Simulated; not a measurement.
# Re2, a composed functional: a self-consistent calculation at fixed positions

Program: an electronic-structure code (development build), plane waves with its own PAW datasets. The cell is a known structure type with other elements put in, then strained and with its atoms displaced. It was generated, and needn't be a real material.

## Input

Lengths are in Å, energies in eV and positions fractional. Keys for the starting density, mixing and convergence are left out.

```yaml
crystal:
  lattice:
    - [1.373073, 2.439596, -0.053059]
    - [-1.403997, 2.45745, -0.017128]
    - [-0.056653, -0.063893, 4.4256]
  atoms:
    - { symbol: Re, position: [0.380845, 0.281172, 0.279053], spin: 2.0 }
    - { symbol: Re, position: [0.708108, 0.673176, 0.772145], spin: 2.0 }
kpoints:
  mp_grid: { grid: [5, 5, 2], shift: [0, 0, 0] }
magnetization:
  spin_polarized: true
scf:
  occupations: { method: fermi_dirac }
hamiltonian:
  pseudopotentials: { kind: paw }
  xc:
    exchange: hjs_pbesol
    correlation: pbesol
    exx: { coeff: 0.314, omega: 0.289 }
basis:
  ecutwfc: 420
```

## Result

The hybrid ran on the mesh above. Its free energy and density were then corrected to a 7×7×4 mesh, by adding the change that a PBEsol run showed between the two meshes.

- Free energy: -21561.6110 eV per cell, -10780.8055 eV per atom (its zero depends on the PAW datasets)
- Valence electrons: 30
- k-points at the start of the run: 26
- Spin: collinear, with every site's spin moment under 0.01 μB

Electrons near each atom are the smooth valence density's integral over a sphere (radii in Å: Re 1.40). The spheres may overlap, only waves up to 11 Å⁻¹ are summed, and the values aren't ionic charges.

| Atom | Electrons |
|---|---|
| Re 1 | 13.90 |
| Re 2 | 13.90 |

Long-wave Fourier components of the smooth valence density, as its integral over the cell times exp(-iG·r), in electrons:

| h k l | d, Å | Re | Im |
|---|---|---|---|
| 0 0 1 | 4.423 | -0.49 | 0.08 |
| 1 1 0 | 2.448 | -7.96 | 1.09 |
| 0 1 0 | 2.429 | -4.05 | -0.58 |
| 1 0 0 | 2.401 | -6.07 | 1.74 |
| 0 0 2 | 2.212 | -10.1 | 3.37 |
| 1 1 -1 | 2.168 | -7.86 | -0.20 |
| 1 0 -1 | 2.144 | 8.76 | -1.04 |
| 0 1 1 | 2.136 | -9.39 | 0.16 |
| 0 1 -1 | 2.122 | 9.00 | 2.83 |
| 1 1 1 | 2.116 | 7.45 | -2.28 |
| 1 0 1 | 2.079 | -7.30 | 3.44 |
| 1 1 -2 | 1.665 | 3.92 | 0.74 |
| 1 0 -2 | 1.657 | 2.83 | 0.12 |
| 0 1 2 | 1.642 | 2.16 | -0.39 |

This state isn't known to be the ground state.
